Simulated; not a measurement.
# Al2Cu3NiMn2, r2SCAN +U: a self-consistent calculation at fixed positions

Program: an electronic-structure code (development build), plane waves with its own PAW datasets. The cell is a crystal's, with a point defect. It was generated, and needn't be a real material.

## Input

Lengths are in Å, energies in eV and positions fractional. Keys for the starting density, mixing and convergence are left out.

```yaml
crystal:
  lattice:
    - [-3.001068, 5.993288, 3.005959]
    - [2.949645, -0.005989, 2.966514]
    - [2.945013, 2.969295, -0.001357]
  atoms:
    - { symbol: Al, position: [0.020962, 0.022519, 0.952286] }
    - { symbol: Al, position: [0.506053, 0.486598, 0.000736] }
    - { symbol: Cu, position: [0.12751, 0.378439, 0.252946] }
    - { symbol: Cu, position: [0.625487, 0.867129, 0.216101] }
    - { symbol: Ni, position: [0.352795, 0.120844, 0.745676] }
    - { symbol: Cu, position: [0.866191, 0.633013, 0.714781] }
    - { symbol: Mn, position: [0.273837, 0.768069, 0.452798] }
    - { symbol: Mn, position: [0.73482, 0.233795, 0.5267] }
kpoints:
  mp_grid: { grid: [3, 5, 5], shift: [0.0, 0.0, 0.5] }
magnetization:
  spin_polarized: false
scf:
  occupations: { method: cold, width: 0.0537 }
  lower_state_search: "off"
hamiltonian:
  pseudopotentials: { kind: paw }
  xc: r2scan
  hubbard:
    projectors: all-electron-ortho-atomic
    sites:
      - { species: Cu, l: d, u_eff: 3.91 }
      - { species: Mn, l: d, u_eff: 5.35 }
      - { species: Ni, l: d, u_eff: 1.24 }
basis:
  ecutwfc: 500
```

## Result

- Free energy: -34615.9303 eV per cell, -4326.9913 eV per atom (its zero depends on the PAW datasets)
- Energy extrapolated to zero smearing: -34615.9310 eV per cell
- Valence electrons: 111
- k-points at the start of the run: 38
- Spin: not polarised

Electrons near each atom are the smooth valence density's integral over a sphere (radii in Å: Al 1.40, Cu 1.40, Ni 1.38, Mn 1.40). The spheres may overlap, only waves up to 11 Å⁻¹ are summed, and the values aren't ionic charges.

| Atom | Electrons |
|---|---|
| Al 1 | 2.32 |
| Al 2 | 2.33 |
| Cu 3 | 18.82 |
| Cu 4 | 18.92 |
| Ni 5 | 17.95 |
| Cu 6 | 18.77 |
| Mn 7 | 14.55 |
| Mn 8 | 14.48 |

Eigenvalues of the Hubbard occupation matrices (for one spin):

- Cu 3 3d: 0.98 0.98 0.98 0.98 0.99
- Cu 4 3d: 0.97 0.98 0.98 0.99 0.99
- Ni 5 3d: 0.88 0.89 0.91 0.91 0.92
- Cu 6 3d: 0.97 0.98 0.98 0.99 0.99
- Mn 7 3d: 0.06 0.09 0.91 0.92 0.93
- Mn 8 3d: 0.06 0.07 0.92 0.92 0.93

Long-wave Fourier components of the smooth valence density, as its integral over the cell times exp(-iG·r), in electrons:

| h k l | d, Å | Re | Im |
|---|---|---|---|
| 1 0 0 | 6.922 | -1.83 | -0.47 |
| 1 0 1 | 3.582 | -7.19 | 1.69 |
| 0 1 0 | 3.580 | 1.85 | 2.00 |
| 0 1 1 | 3.560 | 6.62 | 2.13 |
| 2 0 0 | 3.461 | -26.6 | -0.70 |
| 1 -1 0 | 3.430 | -16.8 | 1.46 |
| 0 0 1 | 3.423 | -21.0 | -2.13 |
| 1 1 1 | 3.421 | -17.6 | 0.39 |
| 2 0 1 | 2.984 | -33.9 | -11.0 |
| 1 1 0 | 2.977 | -36.0 | -3.28 |
| 1 -1 -1 | 2.960 | -35.7 | 2.02 |
| 2 -1 0 | 2.735 | 2.35 | -1.22 |
| 2 1 1 | 2.735 | 6.39 | -4.00 |
| 1 0 -1 | 2.727 | 2.77 | -1.64 |

A later search on this cell and these settings reached a state 89 meV per atom lower, so the state above isn't the ground state.
